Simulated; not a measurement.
# Ti4B4O12, PBE +U: a self-consistent calculation at fixed positions

Program: an electronic-structure code (development build), plane waves with its own PAW datasets. The cell is a known structure type with other elements put in, at an estimated volume. It was generated, and needn't be a real material.

## Input

Lengths are in Å, energies in eV and positions fractional. Keys for the starting density, mixing and convergence are left out.

```yaml
crystal:
  lattice:
    - [2.26221327, 3.91827528, 0.0]
    - [-4.52442856, 5.22436738, 4.64389896]
    - [2.26221327, 1.3060921, 4.64389896]
  atoms:
    - { symbol: Ti, position: [0.0, 0.0, 0.0] }
    - { symbol: Ti, position: [0.5, 0.5, 0.5] }
    - { symbol: Ti, position: [0.25, 0.25, 0.25] }
    - { symbol: Ti, position: [0.75, 0.75, 0.75] }
    - { symbol: B, position: [0.125, 0.625, 0.125] }
    - { symbol: B, position: [0.625, 0.125, 0.625] }
    - { symbol: B, position: [0.375, 0.875, 0.375] }
    - { symbol: B, position: [0.875, 0.375, 0.875] }
    - { symbol: O, position: [0.47032, 0.27968, 0.47032] }
    - { symbol: O, position: [0.97032, 0.77968, 0.97032] }
    - { symbol: O, position: [0.47032, 0.97032, 0.77968] }
    - { symbol: O, position: [0.97032, 0.47032, 0.27968] }
    - { symbol: O, position: [0.43436, 0.625, 0.125] }
    - { symbol: O, position: [0.93436, 0.125, 0.625] }
    - { symbol: O, position: [0.02968, 0.22032, 0.02968] }
    - { symbol: O, position: [0.52968, 0.72032, 0.52968] }
    - { symbol: O, position: [0.02968, 0.52968, 0.72032] }
    - { symbol: O, position: [0.52968, 0.02968, 0.22032] }
    - { symbol: O, position: [0.06564, 0.875, 0.375] }
    - { symbol: O, position: [0.56564, 0.375, 0.875] }
kpoints:
  mp_grid: { grid: [5, 3, 4], shift: [0.0, 0.0, 0.5] }
magnetization:
  spin_polarized: true
scf:
  occupations: { method: cold, width: 0.0176 }
hamiltonian:
  pseudopotentials: { kind: paw }
  xc: pbe
  hubbard:
    projectors: all-electron-ortho-atomic
    sites: [{ species: Ti, l: d, u_eff: 1.26 }]
basis:
  ecutwfc: 420
```

## Result

- Free energy: -17446.6837 eV per cell, -872.3342 eV per atom (its zero depends on the PAW datasets)
- Energy extrapolated to zero smearing: -17446.6837 eV per cell
- Valence electrons: 132
- k-points at the start of the run: 30
- Spin: collinear
- Total spin moment of the cell: about 4.0 μB

Electrons near each atom are the smooth valence density's integral over a sphere (radii in Å: Ti 1.40, B 1.15, O 0.95). The spheres may overlap, only waves up to 11 Å⁻¹ are summed, and the values aren't ionic charges. The spin moments are the program's own, from other spheres that don't overlap.

| Atom | Electrons | Spin moment, μB |
|---|---|---|
| Ti 1 | 12.17 | 0.67 |
| Ti 2 | 12.17 | 0.67 |
| Ti 3 | 12.17 | 0.67 |
| Ti 4 | 12.17 | 0.67 |
| B 5 | 5.05 | 0.01 |
| B 6 | 5.05 | 0.01 |
| B 7 | 5.05 | 0.01 |
| B 8 | 5.05 | 0.01 |
| O 9 | 5.98 | -0.01 |
| O 10 | 5.98 | -0.01 |
| O 11 | 5.98 | -0.01 |
| O 12 | 5.98 | -0.01 |
| O 13 | 5.98 | -0.01 |
| O 14 | 5.98 | -0.01 |
| O 15 | 5.98 | -0.01 |
| O 16 | 5.98 | -0.01 |
| O 17 | 5.98 | -0.01 |
| O 18 | 5.98 | -0.01 |
| O 19 | 5.98 | -0.01 |
| O 20 | 5.98 | -0.01 |

Long-wave Fourier components of the smooth valence density, as its integral over the cell times exp(-iG·r), in electrons:

| h k l | d, Å | Re | Im |
|---|---|---|---|
| 1 0 1 | 3.772 | -0.09 | 0.00 |
| 0 2 0 | 3.772 | 0.08 | 0.00 |
| 1 2 1 | 3.415 | 20.9 | 0.00 |
| 1 -1 0 | 3.415 | 21.0 | 0.00 |
| 0 1 -1 | 3.415 | 21.0 | 0.00 |
| 1 1 2 | 2.603 | 34.0 | 0.00 |
| 1 0 -1 | 2.603 | 34.1 | 0.00 |
| 0 3 1 | 2.603 | 34.0 | 0.00 |
| 0 2 2 | 2.322 | -23.9 | 0.00 |
| 1 3 2 | 2.271 | -0.02 | 0.00 |
| 1 -2 -1 | 2.271 | 0.36 | 0.00 |
| 0 0 2 | 2.271 | -0.34 | 0.00 |
| 2 1 1 | 2.262 | 3.94 | 0.00 |
| 1 3 0 | 2.262 | 3.95 | 0.00 |

This state isn't known to be the ground state.
